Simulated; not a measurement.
# RuS2, HSE06: a self-consistent calculation at fixed positions

Program: an electronic-structure code (development build), plane waves with its own PAW datasets. The cell is a known structure type with other elements put in, at an estimated volume. It was generated, and needn't be a real material.

## Input

Lengths are in Å, energies in eV and positions fractional. Keys for the starting density, mixing and convergence are left out.

```yaml
crystal:
  lattice:
    - [-3.211406, 0.0, 0.0]
    - [1.605703, 0.0, 11.424851]
    - [1.605703, 2.802118, 0.0]
  atoms:
    - { symbol: Ru, position: [0.0, 0.0, 0.0] }
    - { symbol: S, position: [0.26563, 0.86326, 0.668] }
    - { symbol: S, position: [0.40237, 0.13674, 0.668] }
kpoints:
  mp_grid: { grid: [4, 1, 4], shift: [0, 0, 0] }
magnetization:
  spin_polarized: false
scf:
  occupations: { method: fermi_dirac }
hamiltonian:
  pseudopotentials: { kind: paw }
  xc: hse06
basis:
  ecutwfc: 420
```

## Result

The hybrid ran on the mesh above. Its free energy and density were then corrected to a 6×2×6 mesh, by adding the change that a PBE run showed between the two meshes.

- Free energy: -7685.5619 eV per cell, -2561.8540 eV per atom (its zero depends on the PAW datasets)
- Valence electrons: 28
- k-points at the start of the run: 7
- Spin: not polarised

Electrons near each atom are the smooth valence density's integral over a sphere (radii in Å: Ru 1.40, S 1.32). The spheres may overlap, only waves up to 11 Å⁻¹ are summed, and the values aren't ionic charges.

| Atom | Electrons |
|---|---|
| Ru 1 | 15.22 |
| S 2 | 5.29 |
| S 3 | 5.29 |

Long-wave Fourier components of the smooth valence density, as its integral over the cell times exp(-iG·r), in electrons:

| h k l | d, Å | Re | Im |
|---|---|---|---|
| 0 1 0 | 11.425 | 22.7 | 0.00 |
| 0 2 0 | 5.712 | 12.3 | 0.00 |
| 0 3 0 | 3.808 | 5.57 | 0.00 |
| 0 4 0 | 2.856 | 4.74 | 0.00 |
| 0 0 1 | 2.802 | 6.77 | 3.96 |
| 1 0 0 | 2.766 | 6.86 | -3.47 |
| 1 0 -1 | 2.766 | 6.86 | 3.47 |
| 1 -1 0 | 2.766 | 6.86 | -3.47 |
| 1 -1 -1 | 2.766 | 6.86 | 3.47 |
| 0 1 1 | 2.721 | 7.35 | 2.43 |
| 0 1 -1 | 2.721 | 7.35 | -2.43 |
| 1 1 0 | 2.617 | 7.80 | -0.94 |
| 1 1 -1 | 2.617 | 7.80 | 0.94 |
| 1 -2 0 | 2.617 | 7.80 | -0.94 |

This state isn't known to be the ground state.
